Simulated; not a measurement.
# Zn2Ni2Cu4, PBEsol +U with spin-orbit coupling: a self-consistent calculation at fixed positions

Program: an electronic-structure code (development build), plane waves with its own PAW datasets. The cell matches entry 2310325 of the Crystallography Open Database, at 0.993 times its volume per atom.

## Input

Lengths are in Å, energies in eV and positions fractional. Keys for the starting density, mixing and convergence are left out.

```yaml
crystal:
  lattice:
    - [3.625838, 0.0, 0.0]
    - [0.0, 3.625838, 0.0]
    - [0.0, 0.0, 7.251676]
  atoms:
    - { symbol: Zn, position: [0.5, 0.5, 0.0] }
    - { symbol: Zn, position: [0.5, 0.5, 0.5] }
    - { symbol: Ni, position: [0.0, 0.0, 0.0], spin: 2, spin_axis: [0.0, 0.0, 1.0] }
    - { symbol: Ni, position: [0.0, 0.0, 0.5], spin: 2, spin_axis: [0.0, 0.0, 1.0] }
    - { symbol: Cu, position: [0.0, 0.5, 0.25], spin: 1, spin_axis: [0.0, 0.0, 1.0] }
    - { symbol: Cu, position: [0.0, 0.5, 0.75], spin: 1, spin_axis: [0.0, 0.0, 1.0] }
    - { symbol: Cu, position: [0.5, 0.0, 0.25], spin: 1, spin_axis: [0.0, 0.0, 1.0] }
    - { symbol: Cu, position: [0.5, 0.0, 0.75], spin: 1, spin_axis: [0.0, 0.0, 1.0] }
kpoints:
  mp_grid: { grid: [5, 5, 3], shift: [0.5, 0.5, 0.0] }
magnetization:
  noncollinear: true
  spin_orbit: true
scf:
  occupations: { method: fermi_dirac, width: 0.0197 }
hamiltonian:
  pseudopotentials: { kind: paw_fr }
  xc: pbesol
  hubbard:
    projectors: all-electron-ortho-atomic
    sites:
      - { species: Cu, l: d, u_eff: 4.35 }
      - { species: Ni, l: d, u_eff: 2.49 }
basis:
  ecutwfc: 420
```

## Result

- Free energy: -44526.4102 eV per cell, -5565.8013 eV per atom (its zero depends on the PAW datasets)
- Energy extrapolated to zero smearing: -44526.4082 eV per cell
- Valence electrons: 136
- k-points at the start of the run: 12
- Spin: spinor wavefunctions, with every site's spin moment under 0.01 μB

Electrons near each atom are the smooth valence density's integral over a sphere (radii in Å: Zn 1.40, Ni 1.38, Cu 1.40). The spheres may overlap, only waves up to 11 Å⁻¹ are summed, and the values aren't ionic charges.

| Atom | Electrons |
|---|---|
| Zn 1 | 11.69 |
| Zn 2 | 11.69 |
| Ni 3 | 17.87 |
| Ni 4 | 17.87 |
| Cu 5 | 18.90 |
| Cu 6 | 18.90 |
| Cu 7 | 18.90 |
| Cu 8 | 18.90 |

Eigenvalues of the Hubbard occupation matrices (spin and orbital together):

- Ni 3 3d: 0.89 0.89 0.90 0.90 0.91 0.91 0.93 0.93 0.93 0.93
- Ni 4 3d: 0.89 0.89 0.90 0.90 0.91 0.91 0.93 0.93 0.93 0.93
- Cu 5 3d: 0.98 0.98 0.98 0.98 0.98 0.98 0.99 0.99 0.99 0.99
- Cu 6 3d: 0.98 0.98 0.98 0.98 0.98 0.98 0.99 0.99 0.99 0.99
- Cu 7 3d: 0.98 0.98 0.98 0.98 0.98 0.98 0.99 0.99 0.99 0.99
- Cu 8 3d: 0.98 0.98 0.98 0.98 0.98 0.98 0.99 0.99 0.99 0.99

Long-wave Fourier components of the smooth valence density, as its integral over the cell times exp(-iG·r), in electrons:

| h k l | d, Å | Re | Im |
|---|---|---|---|
| 0 0 2 | 3.626 | -14.8 | 0.00 |
| 0 1 0 | 3.626 | 11.1 | 0.00 |
| 1 0 0 | 3.626 | 11.1 | 0.00 |
| 0 1 2 | 2.564 | 9.73 | 0.00 |
| 0 1 -2 | 2.564 | 9.73 | 0.00 |
| 1 0 2 | 2.564 | 9.73 | 0.00 |
| 1 0 -2 | 2.564 | 9.73 | 0.00 |
| 1 1 0 | 2.564 | -13.5 | 0.00 |
| 1 -1 0 | 2.564 | -13.5 | 0.00 |
| 1 1 2 | 2.093 | 82.0 | 0.00 |
| 1 1 -2 | 2.093 | 82.0 | 0.00 |
| 1 -1 2 | 2.093 | 82.0 | 0.00 |
| 1 -1 -2 | 2.093 | 82.0 | 0.00 |
| 0 0 4 | 1.813 | 72.8 | 0.00 |

This state isn't known to be the ground state.
